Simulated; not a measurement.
# Sr16S15, PBE: a self-consistent calculation at fixed positions

Program: an electronic-structure code (development build), plane waves with its own PAW datasets. The cell is a crystal's, with a point defect. It was generated, and needn't be a real material.

## Input

Lengths are in Å, energies in eV and positions fractional. Keys for the starting density, mixing and convergence are left out.

```yaml
crystal:
  lattice:
    - [-6.09310651, 6.09310651, 6.09310651]
    - [6.09310651, -6.09310651, 6.09310651]
    - [6.09310651, 6.09310651, -6.09310651]
  atoms:
    - { symbol: Sr, position: [0.0, 0.0, 0.0], spin: 0.1667 }
    - { symbol: Sr, position: [0.0, 0.25, 0.75], spin: 0.1667 }
    - { symbol: Sr, position: [0.0, 0.5, 0.5] }
    - { symbol: Sr, position: [0.0, 0.75, 0.25] }
    - { symbol: Sr, position: [0.25, 0.0, 0.75], spin: 0.1667 }
    - { symbol: Sr, position: [0.25, 0.25, 0.5] }
    - { symbol: Sr, position: [0.25, 0.5, 0.25], spin: 0.1667 }
    - { symbol: Sr, position: [0.25, 0.75, 0.0] }
    - { symbol: Sr, position: [0.5, 0.0, 0.5] }
    - { symbol: Sr, position: [0.5, 0.25, 0.25], spin: 0.1667 }
    - { symbol: Sr, position: [0.5, 0.5, 0.0], spin: 0.1667 }
    - { symbol: Sr, position: [0.5, 0.75, 0.75] }
    - { symbol: Sr, position: [0.75, 0.0, 0.25] }
    - { symbol: Sr, position: [0.75, 0.25, 0.0] }
    - { symbol: Sr, position: [0.75, 0.5, 0.75] }
    - { symbol: Sr, position: [0.75, 0.75, 0.5] }
    - { symbol: S, position: [0.5, 0.5, 0.5] }
    - { symbol: S, position: [0.5, 0.75, 0.25] }
    - { symbol: S, position: [0.5, 0.0, 0.0] }
    - { symbol: S, position: [0.5, 0.25, 0.75] }
    - { symbol: S, position: [0.75, 0.5, 0.25] }
    - { symbol: S, position: [0.75, 0.75, 0.0] }
    - { symbol: S, position: [0.75, 0.0, 0.75] }
    - { symbol: S, position: [0.75, 0.25, 0.5] }
    - { symbol: S, position: [0.0, 0.5, 0.0] }
    - { symbol: S, position: [0.0, 0.75, 0.75] }
    - { symbol: S, position: [0.0, 0.0, 0.5] }
    - { symbol: S, position: [0.0, 0.25, 0.25] }
    - { symbol: S, position: [0.25, 0.5, 0.75] }
    - { symbol: S, position: [0.25, 0.75, 0.5] }
    - { symbol: S, position: [0.25, 0.0, 0.25] }
kpoints:
  mp_grid: { grid: [2, 2, 2], shift: [0.0, 0.0, 0.0] }
magnetization:
  spin_polarized: true
scf:
  occupations: { method: fermi_dirac }
hamiltonian:
  pseudopotentials: { kind: paw }
  xc: pbe
basis:
  ecutwfc: 420
total_charge: 1
```

## Result

- Free energy: -70310.3686 eV per cell, -2268.0764 eV per atom (its zero depends on the PAW datasets)
- Energy extrapolated to zero smearing: -70310.3646 eV per cell
- Valence electrons: 249
- k-points at the start of the run: 3
- Spin: collinear

Electrons near each atom are the smooth valence density's integral over a sphere (radii in Å: Sr 1.40, S 1.32). The spheres may overlap, only waves up to 11 Å⁻¹ are summed, and the values aren't ionic charges. The spin moments are the program's own, from other spheres that don't overlap.

| Atom | Electrons | Spin moment, μB |
|---|---|---|
| Sr 1 | 8.00 | 0.02 |
| Sr 2 | 8.00 | 0.02 |
| Sr 3 | 8.01 | 0.00 |
| Sr 4 | 8.01 | 0.00 |
| Sr 5 | 8.00 | 0.02 |
| Sr 6 | 8.01 | 0.00 |
| Sr 7 | 8.00 | 0.02 |
| Sr 8 | 8.01 | 0.00 |
| Sr 9 | 8.01 | 0.00 |
| Sr 10 | 8.00 | 0.02 |
| Sr 11 | 8.00 | 0.02 |
| Sr 12 | 8.01 | 0.00 |
| Sr 13 | 8.01 | 0.00 |
| Sr 14 | 8.01 | 0.00 |
| Sr 15 | 8.01 | 0.00 |
| Sr 16 | 8.01 | 0.00 |
| S 17 | 5.33 | 0.01 |
| S 18 | 5.33 | 0.01 |
| S 19 | 5.33 | 0.01 |
| S 20 | 5.33 | 0.01 |
| S 21 | 5.33 | 0.01 |
| S 22 | 5.33 | 0.00 |
| S 23 | 5.33 | 0.01 |
| S 24 | 5.33 | 0.00 |
| S 25 | 5.33 | 0.01 |
| S 26 | 5.33 | 0.01 |
| S 27 | 5.33 | 0.01 |
| S 28 | 5.33 | 0.01 |
| S 29 | 5.33 | 0.01 |
| S 30 | 5.33 | 0.00 |
| S 31 | 5.33 | 0.01 |

Long-wave Fourier components of the smooth valence density, as its integral over the cell times exp(-iG·r), in electrons:

| h k l | d, Å | Re | Im |
|---|---|---|---|
| 0 0 1 | 8.617 | -5.67 | 0.00 |
| 0 1 0 | 8.617 | 0.00 | 5.67 |
| 0 1 -1 | 8.617 | 0.00 | 5.67 |
| 1 0 0 | 8.617 | 0.00 | 5.67 |
| 1 0 -1 | 8.617 | 0.00 | 5.67 |
| 1 -1 0 | 8.617 | -5.67 | 0.00 |
| 1 1 -1 | 6.093 | 5.24 | 0.00 |
| 1 -1 1 | 6.093 | -5.24 | 0.00 |
| 1 -1 -1 | 6.093 | -5.24 | 0.00 |
| 0 2 -1 | 4.975 | 4.71 | 0.00 |
| 1 1 0 | 4.975 | 4.71 | 0.00 |
| 1 1 -2 | 4.975 | 4.71 | 0.00 |
| 2 0 -1 | 4.975 | 4.71 | 0.00 |
| 0 1 1 | 4.975 | 0.00 | 4.71 |

This state isn't known to be the ground state.
